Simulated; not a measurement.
# Ba3SnO, a composed functional: a self-consistent calculation at fixed positions

Program: an electronic-structure code (development build), plane waves with its own PAW datasets. The cell matches entry 1525465 of the Crystallography Open Database, at 1.017 times its volume per atom.

## Input

Lengths are in Å, energies in eV and positions fractional. Keys for the starting density, mixing and convergence are left out.

```yaml
crystal:
  lattice:
    - [5.477914, 0.0, 0.0]
    - [0.0, 5.477914, 0.0]
    - [0.0, 0.0, 5.477914]
  atoms:
    - { symbol: Ba, position: [0.5, 0.0, 0.0] }
    - { symbol: Ba, position: [0.0, 0.5, 0.0] }
    - { symbol: Ba, position: [0.0, 0.0, 0.5] }
    - { symbol: Sn, position: [0.5, 0.5, 0.5] }
    - { symbol: O, position: [0.0, 0.0, 0.0] }
kpoints:
  mp_grid: { grid: [2, 2, 2], shift: [0, 0, 0] }
magnetization:
  spin_polarized: false
scf:
  occupations: { method: gaussian, width: 0.0105 }
hamiltonian:
  pseudopotentials: { kind: paw }
  xc: { exchange: pbe, correlation: pbe, exx: { coeff: 0.35 } }
basis:
  ecutwfc: 420
```

## Result

The hybrid ran on the mesh above. Its free energy and density were then corrected to a 4×4×4 mesh, by adding the change that a PBE run showed between the two meshes.

- Free energy: -24465.4988 eV per cell, -4893.0998 eV per atom (its zero depends on the PAW datasets)
- Valence electrons: 50
- k-points at the start of the run: 4
- Spin: not polarised

Electrons near each atom are the smooth valence density's integral over a sphere (radii in Å: Ba 1.40, Sn 1.40, O 0.95). The spheres may overlap, only waves up to 11 Å⁻¹ are summed, and the values aren't ionic charges.

| Atom | Electrons |
|---|---|
| Ba 1 | 7.35 |
| Ba 2 | 7.35 |
| Ba 3 | 7.35 |
| Sn 4 | 12.27 |
| O 5 | 5.65 |

Long-wave Fourier components of the smooth valence density, as its integral over the cell times exp(-iG·r), in electrons:

| h k l | d, Å | Re | Im |
|---|---|---|---|
| 0 0 1 | 5.478 | 0.51 | 0.00 |
| 0 1 0 | 5.478 | 0.51 | 0.00 |
| 1 0 0 | 5.478 | 0.51 | 0.00 |
| 0 1 1 | 3.873 | 10.4 | 0.00 |
| 0 1 -1 | 3.873 | 10.4 | 0.00 |
| 1 0 1 | 3.873 | 10.4 | 0.00 |
| 1 0 -1 | 3.873 | 10.4 | 0.00 |
| 1 1 0 | 3.873 | 10.4 | 0.00 |
| 1 -1 0 | 3.873 | 10.4 | 0.00 |
| 1 1 1 | 3.163 | -14.9 | 0.00 |
| 1 1 -1 | 3.163 | -14.9 | 0.00 |
| 1 -1 1 | 3.163 | -14.9 | 0.00 |
| 1 -1 -1 | 3.163 | -14.9 | 0.00 |
| 0 0 2 | 2.739 | 20.3 | 0.00 |

This state isn't known to be the ground state.
